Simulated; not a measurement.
# K2Au2S2, a composed functional: a self-consistent calculation at fixed positions

Program: an electronic-structure code (development build), plane waves with its own PAW datasets. The cell is a known structure type with other elements put in, at an estimated volume, with no exact symmetry. It was generated, and needn't be a real material.

## Input

Lengths are in Å, energies in eV and positions fractional. Keys for the starting density, mixing and convergence are left out.

```yaml
crystal:
  lattice:
    - [3.04397549, 3.62916803, -0.04715556]
    - [3.31411565, -3.84610557, -0.04685034]
    - [0.09722737, 0.00025385, -6.3323768]
  atoms:
    - { symbol: K, position: [0.411812, 0.663232, 0.719918] }
    - { symbol: K, position: [0.617136, 0.341529, 0.248569] }
    - { symbol: Au, position: [0.983645, 0.978666, 0.011425] }
    - { symbol: Au, position: [0.017722, 0.007372, 0.518382] }
    - { symbol: S, position: [0.816631, 0.224451, 0.76542] }
    - { symbol: S, position: [0.207541, 0.824204, 0.260033] }
kpoints:
  mp_grid: { grid: [4, 4, 3], shift: [0.0, 0.0, 0.0] }
magnetization:
  spin_polarized: false
scf:
  occupations: { method: fermi_dirac }
  lower_state_search: "off"
hamiltonian:
  pseudopotentials: { kind: paw }
  xc: { exchange: { rpw86: 0.24, pbe: 0.76 }, correlation: pbe }
basis:
  ecutwfc: 420
```

## Result

- Free energy: -31235.4369 eV per cell, -5205.9062 eV per atom (its zero depends on the PAW datasets)
- Energy extrapolated to zero smearing: -31235.4369 eV per cell
- Valence electrons: 68
- k-points at the start of the run: 26
- Spin: not polarised

Electrons near each atom are the smooth valence density's integral over a sphere (radii in Å: K 1.40, Au 1.40, S 1.32). The spheres may overlap, only waves up to 11 Å⁻¹ are summed, and the values aren't ionic charges.

| Atom | Electrons |
|---|---|
| K 1 | 7.87 |
| K 2 | 7.87 |
| Au 3 | 18.24 |
| Au 4 | 18.23 |
| S 5 | 5.69 |
| S 6 | 5.89 |

Long-wave Fourier components of the smooth valence density, as the integral over the cell of the density times exp(-iG·r), in electrons:

| h k l | d, Å | Re | Im |
|---|---|---|---|
| 0 0 1 | 6.330 | -1.12 | 0.60 |
| 0 1 0 | 5.010 | 26.8 | 1.06 |
| 1 0 0 | 4.674 | 22.8 | 0.63 |
| 0 1 1 | 3.973 | -2.55 | 0.65 |
| 0 1 -1 | 3.886 | 3.51 | 1.18 |
| 1 0 1 | 3.803 | 1.69 | 4.71 |
| 1 -1 0 | 3.731 | 20.6 | -1.70 |
| 1 0 -1 | 3.719 | 0.37 | 3.57 |
| 1 -1 1 | 3.216 | -14.0 | 0.70 |
| 1 -1 -1 | 3.212 | 13.9 | -1.44 |
| 1 1 0 | 3.172 | 39.2 | -1.35 |
| 0 0 2 | 3.165 | 7.97 | -5.68 |
| 1 1 1 | 2.871 | 3.05 | 4.74 |
| 1 1 -1 | 2.802 | -4.64 | 4.63 |

This state isn't known to be the ground state.
